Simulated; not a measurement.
# Se4As2, PBE: a self-consistent calculation at fixed positions

Program: an electronic-structure code (development build), plane waves with its own PAW datasets. The cell is a known structure type with other elements put in, then strained and with its atoms displaced. It was generated, and needn't be a real material.

## Input

Lengths are in Å, energies in eV and positions fractional. Keys for the starting density, mixing and convergence are left out.

```yaml
crystal:
  lattice:
    - [3.956935, -0.088045, -0.121578]
    - [-0.088045, 4.214749, -0.032329]
    - [-0.248048, -0.065959, 8.302311]
  atoms:
    - { symbol: Se, position: [0.059557, 0.016842, 0.970156] }
    - { symbol: Se, position: [0.428931, 0.428132, 0.965195] }
    - { symbol: Se, position: [0.547858, 0.045193, 0.57617] }
    - { symbol: Se, position: [0.06071, 0.479631, 0.401315] }
    - { symbol: As, position: [0.388613, 0.98059, 0.184328] }
    - { symbol: As, position: [0.017398, 0.505532, 0.715081] }
kpoints:
  mp_grid: { grid: [5, 4, 2], shift: [0.0, 0.5, 0.5] }
magnetization:
  spin_polarized: false
scf:
  occupations: { method: fermi_dirac }
  lower_state_search: "off"
hamiltonian:
  pseudopotentials: { kind: paw }
  xc: pbe
basis:
  ecutwfc: 420
```

## Result

- Free energy: -31584.7651 eV per cell, -5264.1275 eV per atom (its zero depends on the PAW datasets)
- Energy extrapolated to zero smearing: -31584.7039 eV per cell
- Valence electrons: 94
- k-points at the start of the run: 20
- Spin: not polarised

Electrons near each atom are the smooth valence density's integral over a sphere (radii in Å: Se 1.40, As 1.40). The spheres may overlap, only waves up to 11 Å⁻¹ are summed, and the values aren't ionic charges.

| Atom | Electrons |
|---|---|
| Se 1 | 15.39 |
| Se 2 | 15.16 |
| Se 3 | 14.71 |
| Se 4 | 14.73 |
| As 5 | 14.02 |
| As 6 | 13.72 |

Long-wave Fourier components of the smooth valence density, as its integral over the cell times exp(-iG·r), in electrons:

| h k l | d, Å | Re | Im |
|---|---|---|---|
| 0 0 1 | 8.290 | 6.31 | 5.07 |
| 0 1 0 | 4.211 | 0.78 | -10.4 |
| 0 0 2 | 4.145 | 16.2 | -1.97 |
| 1 0 0 | 3.949 | 2.58 | -19.6 |
| 0 1 -1 | 3.782 | 4.69 | 7.16 |
| 0 1 1 | 3.728 | 10.5 | -10.6 |
| 1 0 -1 | 3.653 | 3.40 | -18.1 |
| 1 0 1 | 3.483 | -11.7 | -4.99 |
| 0 1 -2 | 2.980 | 3.70 | 13.2 |
| 1 0 -2 | 2.950 | -10.5 | -20.8 |
| 1 -1 0 | 2.946 | -17.0 | -2.16 |
| 0 1 2 | 2.928 | 8.14 | -30.1 |
| 1 1 0 | 2.820 | -18.8 | 6.06 |
| 1 -1 -1 | 2.805 | 37.3 | -11.9 |

This state isn't known to be the ground state.
